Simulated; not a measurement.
# Bi2O2I2, r2SCAN: a self-consistent calculation at fixed positions

Program: an electronic-structure code (development build), plane waves with its own PAW datasets. The cell is strained, with displaced atoms. It was generated, and needn't be a real material.

## Input

Lengths are in Å, energies in eV and positions fractional. Keys for the starting density, mixing and convergence are left out.

```yaml
crystal:
  lattice:
    - [4.065594, 0.003976, 0.015095]
    - [0.003976, 3.93755, 0.001779]
    - [0.034579, 0.004075, 9.089558]
  atoms:
    - { symbol: Bi, position: [0.012034, 0.480514, 0.140008] }
    - { symbol: Bi, position: [0.508934, 0.989166, 0.852016] }
    - { symbol: O, position: [0.039701, 0.991966, 0.993175] }
    - { symbol: O, position: [0.491362, 0.494351, 0.005649] }
    - { symbol: I, position: [0.988516, 0.479446, 0.679222] }
    - { symbol: I, position: [0.538452, 0.008959, 0.338483] }
kpoints:
  mp_grid: { grid: [5, 5, 2], shift: [0.5, 0.5, 0.0] }
magnetization:
  spin_polarized: false
scf:
  occupations: { method: fermi_dirac }
  lower_state_search: "off"
hamiltonian:
  pseudopotentials: { kind: paw }
  xc: r2scan
basis:
  ecutwfc: 500
```

## Result

- Free energy: -41015.9779 eV per cell, -6835.9963 eV per atom (its zero depends on the PAW datasets)
- Energy extrapolated to zero smearing: -41015.9779 eV per cell
- Valence electrons: 76
- k-points at the start of the run: 26
- Spin: not polarised

Electrons near each atom are the smooth valence density's integral over a sphere (radii in Å: Bi 1.40, O 0.95, I 1.40). The spheres may overlap, only waves up to 11 Å⁻¹ are summed, and the values aren't ionic charges.

| Atom | Electrons |
|---|---|
| Bi 1 | 12.55 |
| Bi 2 | 12.55 |
| O 3 | 5.64 |
| O 4 | 5.63 |
| I 5 | 15.15 |
| I 6 | 15.13 |

Long-wave Fourier components of the smooth valence density, as its integral over the cell times exp(-iG·r), in electrons:

| h k l | d, Å | Re | Im |
|---|---|---|---|
| 0 0 1 | 9.089 | 13.3 | 1.29 |
| 0 0 2 | 4.545 | -8.67 | 1.46 |
| 1 0 0 | 4.066 | 0.16 | 2.17 |
| 0 1 0 | 3.938 | 0.14 | -2.74 |
| 1 0 1 | 3.722 | 1.92 | 2.61 |
| 1 0 -1 | 3.701 | 0.49 | -9.62 |
| 0 1 1 | 3.614 | -2.10 | -4.79 |
| 0 1 -1 | 3.612 | -0.92 | 6.25 |
| 1 0 2 | 3.041 | -3.96 | -34.4 |
| 0 0 3 | 3.030 | 14.6 | -4.37 |
| 1 0 -2 | 3.019 | 1.16 | 28.3 |
| 0 1 2 | 2.977 | -0.89 | 33.6 |
| 0 1 -2 | 2.975 | 3.01 | -31.2 |
| 1 1 0 | 2.831 | -24.7 | 0.00 |

This state isn't known to be the ground state.
